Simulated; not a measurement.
# CEr, PBE: a self-consistent calculation at fixed positions

Program: an electronic-structure code (development build), plane waves with its own PAW datasets. The cell is a known structure type with other elements put in, then strained and with its atoms displaced. It was generated, and needn't be a real material.

## Input

Lengths are in Å, energies in eV and positions fractional. Keys for the starting density, mixing and convergence are left out.

```yaml
crystal:
  lattice:
    - [0.025151, 2.572696, 2.485577]
    - [2.511874, 0.084028, 2.4267]
    - [2.520138, 2.522084, 0.075764]
  atoms:
    - { symbol: C, position: [0.96172, 0.022965, 0.021682] }
    - { symbol: Er, position: [0.454607, 0.440779, 0.493655] }
kpoints:
  mp_grid: { grid: [6, 6, 6], shift: [0.5, 0.5, 0.5] }
magnetization:
  spin_polarized: false
scf:
  occupations: { method: fermi_dirac }
  lower_state_search: "off"
hamiltonian:
  pseudopotentials: { kind: paw }
  xc: pbe
basis:
  ecutwfc: 420
```

## Result

- Free energy: -12336.2866 eV per cell, -6168.1433 eV per atom (its zero depends on the PAW datasets)
- Energy extrapolated to zero smearing: -12336.0750 eV per cell
- Valence electrons: 26
- k-points at the start of the run: 108
- Spin: not polarised

Electrons near each atom are the smooth valence density's integral over a sphere (radii in Å: C 1.06, Er 1.40). The spheres may overlap, only waves up to 11 Å⁻¹ are summed, and the values aren't ionic charges.

| Atom | Electrons |
|---|---|
| C 1 | 3.65 |
| Er 2 | 20.26 |

Long-wave Fourier components of the smooth valence density, as its integral over the cell times exp(-iG·r), in electrons:

| h k l | d, Å | Re | Im |
|---|---|---|---|
| 1 1 1 | 2.929 | -8.60 | -9.31 |
| 1 0 0 | 2.890 | -11.3 | -3.44 |
| 0 0 1 | 2.810 | -11.7 | -0.86 |
| 0 1 0 | 2.798 | -10.7 | -5.38 |
| 0 1 1 | 2.503 | 13.4 | 4.49 |
| 1 0 1 | 2.502 | 13.9 | 4.22 |
| 1 1 0 | 2.416 | 11.5 | 7.62 |
| 2 1 1 | 1.787 | 5.67 | 7.45 |
| 1 1 2 | 1.781 | 7.27 | 5.73 |
| 1 -1 0 | 1.758 | 9.28 | -0.45 |
| 1 2 1 | 1.744 | 4.82 | 7.27 |
| 1 0 -1 | 1.733 | 8.84 | 2.30 |
| 0 1 -1 | 1.692 | 8.36 | 2.63 |
| 2 1 2 | 1.534 | -3.16 | -5.90 |

This state isn't known to be the ground state.
